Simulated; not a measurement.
# Cl8Dy2Au3, a composed functional: a self-consistent calculation at fixed positions

Program: an electronic-structure code (development build), plane waves with its own PAW datasets. The cell is a slab in vacuum. It was generated, and needn't be a real material.

## Input

Lengths are in Å, energies in eV and positions fractional. Keys for the starting density, mixing and convergence are left out.

```yaml
crystal:
  lattice:
    - [7.714994, 0.0, 0.0]
    - [3.857458, -6.681892, 0.0]
    - [0.0, 0.0, 19.761877]
  atoms:
    - { symbol: Cl, position: [0.437753, 0.957648, 0.151306] }
    - { symbol: Cl, position: [0.962747, 0.953868, 0.149295] }
    - { symbol: Cl, position: [0.959679, 0.437642, 0.149476] }
    - { symbol: Cl, position: [0.138219, 0.605825, 0.30045] }
    - { symbol: Cl, position: [0.613701, 0.12007, 0.299839] }
    - { symbol: Cl, position: [0.608036, 0.609855, 0.297837] }
    - { symbol: Dy, position: [0.111856, 0.117535, 0.04321] }
    - { symbol: Dy, position: [0.787785, 0.777361, 0.060184] }
    - { symbol: Cl, position: [0.123844, 0.114357, 0.299352] }
    - { symbol: Cl, position: [0.446447, 0.455284, 0.151416] }
    - { symbol: Au, position: [0.28902, 0.276159, 0.227322] }
    - { symbol: Au, position: [0.285434, 0.776665, 0.225886] }
    - { symbol: Au, position: [0.779223, 0.275432, 0.225925] }
kpoints:
  mp_grid: { grid: [3, 3, 1], shift: [0.0, 0.0, 0.0] }
magnetization:
  spin_polarized: false
scf:
  occupations: { method: fermi_dirac, width: 0.0999 }
  lower_state_search: "off"
hamiltonian:
  pseudopotentials: { kind: paw }
  xc: { exchange: { rpbe: 0.26, b88: 0.74 }, correlation: pbesol }
basis:
  ecutwfc: 420
```

## Result

- Free energy: -69573.1496 eV per cell, -5351.7807 eV per atom (its zero depends on the PAW datasets)
- Energy extrapolated to zero smearing: -69572.0922 eV per cell
- Valence electrons: 153
- k-points at the start of the run: 5
- Spin: not polarised

Electrons near each atom are the smooth valence density's integral over a sphere (radii in Å: Cl 1.28, Dy 1.40, Au 1.40). The spheres may overlap, only waves up to 11 Å⁻¹ are summed, and the values aren't ionic charges.

| Atom | Electrons |
|---|---|
| Cl 1 | 6.20 |
| Cl 2 | 6.21 |
| Cl 3 | 6.19 |
| Cl 4 | 6.10 |
| Cl 5 | 6.11 |
| Cl 6 | 6.10 |
| Dy 7 | 17.77 |
| Dy 8 | 17.78 |
| Cl 9 | 6.11 |
| Cl 10 | 6.17 |
| Au 11 | 17.64 |
| Au 12 | 17.65 |
| Au 13 | 17.62 |

Long-wave Fourier components of the smooth valence density, as its integral over the cell times exp(-iG·r), in electrons:

| h k l | d, Å | Re | Im |
|---|---|---|---|
| 0 0 1 | 19.762 | 52.9 | -117 |
| 0 0 2 | 9.881 | -51.9 | -48.1 |
| 0 1 0 | 6.682 | 12.9 | -12.5 |
| 1 0 0 | 6.681 | 12.0 | -13.1 |
| 1 1 0 | 6.681 | 3.71 | -16.4 |
| 0 0 3 | 6.587 | -6.26 | 24.1 |
| 0 1 1 | 6.330 | 0.72 | 0.46 |
| 0 1 -1 | 6.330 | 29.2 | 3.64 |
| 1 0 1 | 6.330 | 1.62 | 2.60 |
| 1 0 -1 | 6.330 | 31.4 | 1.73 |
| 1 1 1 | 6.330 | -17.8 | -23.3 |
| 1 1 -1 | 6.330 | -2.11 | 0.04 |
| 0 1 2 | 5.535 | 16.2 | 10.1 |
| 0 1 -2 | 5.535 | 14.8 | 26.3 |

This state isn't known to be the ground state.
